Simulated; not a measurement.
# SnAs, r2SCAN: a self-consistent calculation at fixed positions

Program: an electronic-structure code (development build), plane waves with its own PAW datasets. The cell is a known structure type with other elements put in, at an estimated volume, with no exact symmetry. It was generated, and needn't be a real material.

## Input

Lengths are in Å, energies in eV and positions fractional. Keys for the starting density, mixing and convergence are left out.

```yaml
crystal:
  lattice:
    - [-0.08896915, 2.9462678, 3.08827386]
    - [2.95858795, 0.03926833, 2.96003638]
    - [3.02819345, 2.88763583, -0.03033718]
  atoms:
    - { symbol: Sn, position: [0.986042, 0.980009, 0.993065] }
    - { symbol: As, position: [0.244858, 0.223932, 0.24024] }
kpoints:
  mp_grid: { grid: [5, 5, 5], shift: [0.0, 0.0, 0.5] }
magnetization:
  spin_polarized: false
scf:
  occupations: { method: fermi_dirac }
  lower_state_search: "off"
hamiltonian:
  pseudopotentials: { kind: paw }
  xc: r2scan
basis:
  ecutwfc: 500
```

## Result

- Free energy: -10902.6203 eV per cell, -5451.3102 eV per atom (its zero depends on the PAW datasets)
- Energy extrapolated to zero smearing: -10902.5952 eV per cell
- Valence electrons: 29
- k-points at the start of the run: 63
- Spin: not polarised

Electrons near each atom are the smooth valence density's integral over a sphere (radii in Å: Sn 1.40, As 1.40). The spheres may overlap, only waves up to 11 Å⁻¹ are summed, and the values aren't ionic charges.

| Atom | Electrons |
|---|---|
| Sn 1 | 12.38 |
| As 2 | 14.26 |

Long-wave Fourier components of the smooth valence density, as its integral over the cell times exp(-iG·r), in electrons:

| h k l | d, Å | Re | Im |
|---|---|---|---|
| 1 0 0 | 3.555 | 9.56 | -10.3 |
| 0 0 1 | 3.462 | 9.76 | -10.6 |
| 1 1 1 | 3.423 | 5.94 | 12.9 |
| 0 1 0 | 3.362 | 10.6 | -9.58 |
| 1 1 0 | 3.035 | -1.91 | -0.24 |
| 0 1 1 | 3.035 | -1.79 | -0.89 |
| 1 0 1 | 2.896 | -1.97 | 0.13 |
| 1 0 -1 | 2.204 | 13.8 | 0.03 |
| 2 1 1 | 2.130 | 12.7 | 4.10 |
| 1 -1 0 | 2.101 | 13.0 | -1.19 |
| 1 2 1 | 2.092 | 12.0 | 5.13 |
| 1 1 2 | 2.090 | 12.4 | 3.97 |
| 0 1 -1 | 2.062 | 12.7 | 1.20 |
| 2 1 0 | 1.867 | 3.02 | 7.84 |

This state isn't known to be the ground state.
